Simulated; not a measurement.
# C2H4F2, r2SCAN: a self-consistent calculation at fixed positions

Program: an electronic-structure code (development build), plane waves with its own PAW datasets. The system is an isolated atom, molecule or cluster in a periodic box.

## Input

Lengths are in Å, energies in eV and positions fractional. Keys for the starting density, mixing and convergence are left out.

```yaml
crystal:
  lattice:
    - [10.532454, 0.0, 0.0]
    - [0.0, 10.754496, 0.0]
    - [0.0, 0.0, 11.079488]
  atoms:
    - { symbol: C, position: [0.477833001, 0.53871947, 0.570485304] }
    - { symbol: C, position: [0.522845905, 0.489899569, 0.449475997] }
    - { symbol: H, position: [0.516804896, 0.62955572, 0.574774586] }
    - { symbol: H, position: [0.378253902, 0.5420524, 0.577064207] }
    - { symbol: H, position: [0.515672342, 0.479876845, 0.640421857] }
    - { symbol: H, position: [0.621746098, 0.496017108, 0.443539512] }
    - { symbol: F, position: [0.489505648, 0.37044428, 0.444360678] }
    - { symbol: F, position: [0.46236155, 0.550810487, 0.359578143] }
kpoints:
  mp_grid: { grid: [1, 1, 1], shift: [0.0, 0.0, 0.0] }
magnetization:
  spin_polarized: false
scf:
  occupations: { method: fixed }
  lower_state_search: "off"
hamiltonian:
  pseudopotentials: { kind: paw }
  xc: r2scan
basis:
  ecutwfc: 500
```

## Result

- Free energy: -2186.5075 eV per cell, -273.3134 eV per atom (its zero depends on the PAW datasets)
- Valence electrons: 26
- k-points at the start of the run: 1
- Spin: not polarised

Electrons near each atom are the smooth valence density's integral over a sphere (radii in Å: C 1.06, H 0.66, F 0.96). The spheres may overlap, only waves up to 11 Å⁻¹ are summed, and the values aren't ionic charges.

| Atom | Electrons |
|---|---|
| C 1 | 4.78 |
| C 2 | 5.43 |
| H 3 | 0.92 |
| H 4 | 0.92 |
| H 5 | 0.89 |
| H 6 | 0.96 |
| F 7 | 6.91 |
| F 8 | 6.88 |

Long-wave Fourier components of the smooth valence density, as its integral over the cell times exp(-iG·r), in electrons:

| h k l | d, Å | Re | Im |
|---|---|---|---|
| 0 0 1 | 11.079 | -21.1 | -6.02 |
| 0 1 0 | 10.755 | -22.2 | -1.40 |
| 1 0 0 | 10.533 | -24.4 | -1.96 |
| 0 1 1 | 7.717 | 17.0 | 7.10 |
| 0 1 -1 | 7.717 | 18.6 | -3.06 |
| 1 0 1 | 7.634 | 19.1 | 7.06 |
| 1 0 -1 | 7.634 | 20.4 | -4.49 |
| 1 1 0 | 7.525 | 21.2 | 3.18 |
| 1 -1 0 | 7.525 | 20.3 | 0.18 |
| 1 1 1 | 6.225 | -15.5 | -8.17 |
| 1 1 -1 | 6.225 | -18.2 | 1.91 |
| 1 -1 1 | 6.225 | -16.7 | -3.67 |
| 1 -1 -1 | 6.225 | -16.1 | 5.68 |
| 0 0 2 | 5.540 | 9.95 | 8.17 |

This state isn't known to be the ground state.
